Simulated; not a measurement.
# BaMoP2O8, a composed functional: a self-consistent calculation at fixed positions

Program: an electronic-structure code (development build), plane waves with its own PAW datasets. The cell is a slab in vacuum. It was generated, and needn't be a real material.

## Input

Lengths are in Å, energies in eV and positions fractional. Keys for the starting density, mixing and convergence are left out.

```yaml
crystal:
  lattice:
    - [4.772942, 0.0, 0.0]
    - [-0.293889, 7.762303, 0.0]
    - [0.0, 0.0, 20.37563575]
  atoms:
    - { symbol: Ba, position: [0.802873, 0.02666, 0.49929482] }
    - { symbol: Mo, position: [0.802443, 0.526733, 0.50020284] }
    - { symbol: P, position: [0.319134, 0.71933, 0.4171649] }
    - { symbol: P, position: [0.288399, 0.330185, 0.5828351] }
    - { symbol: O, position: [0.613683, 0.699989, 0.44558814] }
    - { symbol: O, position: [0.684397, 0.320715, 0.43677779] }
    - { symbol: O, position: [0.999439, 0.349609, 0.55428197] }
    - { symbol: O, position: [0.93345, 0.72385, 0.56490659] }
    - { symbol: O, position: [0.124739, 0.577255, 0.44617352] }
    - { symbol: O, position: [0.476629, 0.471528, 0.55215871] }
    - { symbol: O, position: [0.241063, 0.900091, 0.42950651] }
    - { symbol: O, position: [0.363005, 0.146233, 0.56889808] }
kpoints:
  mp_grid: { grid: [4, 3, 1], shift: [0.5, 0.0, 0.0] }
magnetization:
  spin_polarized: false
scf:
  occupations: { method: fermi_dirac }
  lower_state_search: "off"
hamiltonian:
  pseudopotentials: { kind: paw }
  xc:
    exchange: { pbe: { weight: 1.0, kappa: 1.152, mu: 0.1415 } }
    correlation: pbe
efield:
  axis: 3
  dipole_correction: true
  amplitude: -0.098
basis:
  ecutwfc: 420
```

## Result

- Free energy: -16755.0160 eV per cell, -1396.2513 eV per atom (its zero depends on the PAW datasets)
- Energy extrapolated to zero smearing: -16754.9415 eV per cell
- Valence electrons: 82
- k-points at the start of the run: 6
- Spin: not polarised

Electrons near each atom are the smooth valence density's integral over a sphere (radii in Å: Ba 1.40, Mo 1.40, P 1.39, O 0.95). The spheres may overlap, only waves up to 11 Å⁻¹ are summed, and the values aren't ionic charges.

| Atom | Electrons |
|---|---|
| Ba 1 | 7.32 |
| Mo 2 | 13.06 |
| P 3 | 8.55 |
| P 4 | 8.59 |
| O 5 | 5.92 |
| O 6 | 5.43 |
| O 7 | 5.93 |
| O 8 | 5.43 |
| O 9 | 5.92 |
| O 10 | 5.93 |
| O 11 | 5.85 |
| O 12 | 5.83 |

Long-wave Fourier components of the smooth valence density, as its integral over the cell times exp(-iG·r), in electrons:

| h k l | d, Å | Re | Im |
|---|---|---|---|
| 0 0 1 | 20.376 | -76.2 | -0.06 |
| 0 0 2 | 10.188 | 60.4 | 0.10 |
| 0 1 0 | 7.762 | -18.2 | 2.88 |
| 0 1 1 | 7.254 | 24.5 | -3.91 |
| 0 1 -1 | 7.254 | 10.1 | -1.49 |
| 0 0 3 | 6.792 | -38.7 | -0.11 |
| 0 1 2 | 6.174 | -27.3 | 4.29 |
| 0 1 -2 | 6.174 | -2.48 | 0.12 |
| 0 1 3 | 5.112 | 26.2 | -3.98 |
| 0 1 -3 | 5.112 | -3.09 | 0.93 |
| 0 0 4 | 5.094 | 16.4 | 0.08 |
| 1 0 0 | 4.769 | 2.75 | 6.58 |
| 1 0 1 | 4.644 | -2.28 | -5.98 |
| 1 0 -1 | 4.644 | -3.76 | -9.25 |

This state isn't known to be the ground state.
